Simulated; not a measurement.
# SmP, PBE: a self-consistent calculation at fixed positions

Program: an electronic-structure code (development build), plane waves with its own PAW datasets. The cell is a known structure type with other elements put in, then strained and with its atoms displaced. It was generated, and needn't be a real material.

## Input

Lengths are in Å, energies in eV and positions fractional. Keys for the starting density, mixing and convergence are left out.

```yaml
crystal:
  lattice:
    - [-0.000586, 2.963473, 2.96801]
    - [2.964884, -0.000627, 2.96805]
    - [2.965326, 2.963955, -0.001069]
  atoms:
    - { symbol: Sm, position: [0.950017, 0.07316, 0.987288] }
    - { symbol: P, position: [0.469922, 0.552059, 0.458456] }
kpoints:
  mp_grid: { grid: [5, 5, 5], shift: [0.0, 0.0, 0.0] }
magnetization:
  spin_polarized: false
scf:
  occupations: { method: fermi_dirac }
  lower_state_search: "off"
hamiltonian:
  pseudopotentials: { kind: paw }
  xc: pbe
basis:
  ecutwfc: 420
```

## Result

- Free energy: -8998.5678 eV per cell, -4499.2839 eV per atom (its zero depends on the PAW datasets)
- Energy extrapolated to zero smearing: -8998.1608 eV per cell
- Valence electrons: 21
- k-points at the start of the run: 63
- Spin: not polarised

Electrons near each atom are the smooth valence density's integral over a sphere (radii in Å: Sm 1.40, P 1.39). The spheres may overlap, only waves up to 11 Å⁻¹ are summed, and the values aren't ionic charges.

| Atom | Electrons |
|---|---|
| Sm 1 | 13.62 |
| P 2 | 4.48 |

Long-wave Fourier components of the smooth valence density, as its integral over the cell times exp(-iG·r), in electrons:

| h k l | d, Å | Re | Im |
|---|---|---|---|
| 0 0 1 | 3.426 | 7.39 | 0.15 |
| 0 1 0 | 3.425 | 6.45 | -3.56 |
| 1 0 0 | 3.425 | 6.90 | 2.56 |
| 1 1 1 | 3.424 | 7.33 | -0.94 |
| 1 1 0 | 2.969 | 10.2 | -1.48 |
| 0 1 1 | 2.965 | 9.69 | -3.25 |
| 1 0 1 | 2.964 | 9.47 | 4.05 |
| 1 0 -1 | 2.098 | 5.79 | 1.25 |
| 0 1 -1 | 2.098 | 5.08 | -3.07 |
| 1 2 1 | 2.098 | 5.18 | -2.85 |
| 2 1 1 | 2.097 | 5.74 | 1.48 |
| 1 -1 0 | 2.096 | 4.30 | 4.05 |
| 1 1 2 | 2.096 | 5.89 | 0.23 |
| 1 1 -1 | 1.790 | 4.03 | -0.91 |

This state isn't known to be the ground state.
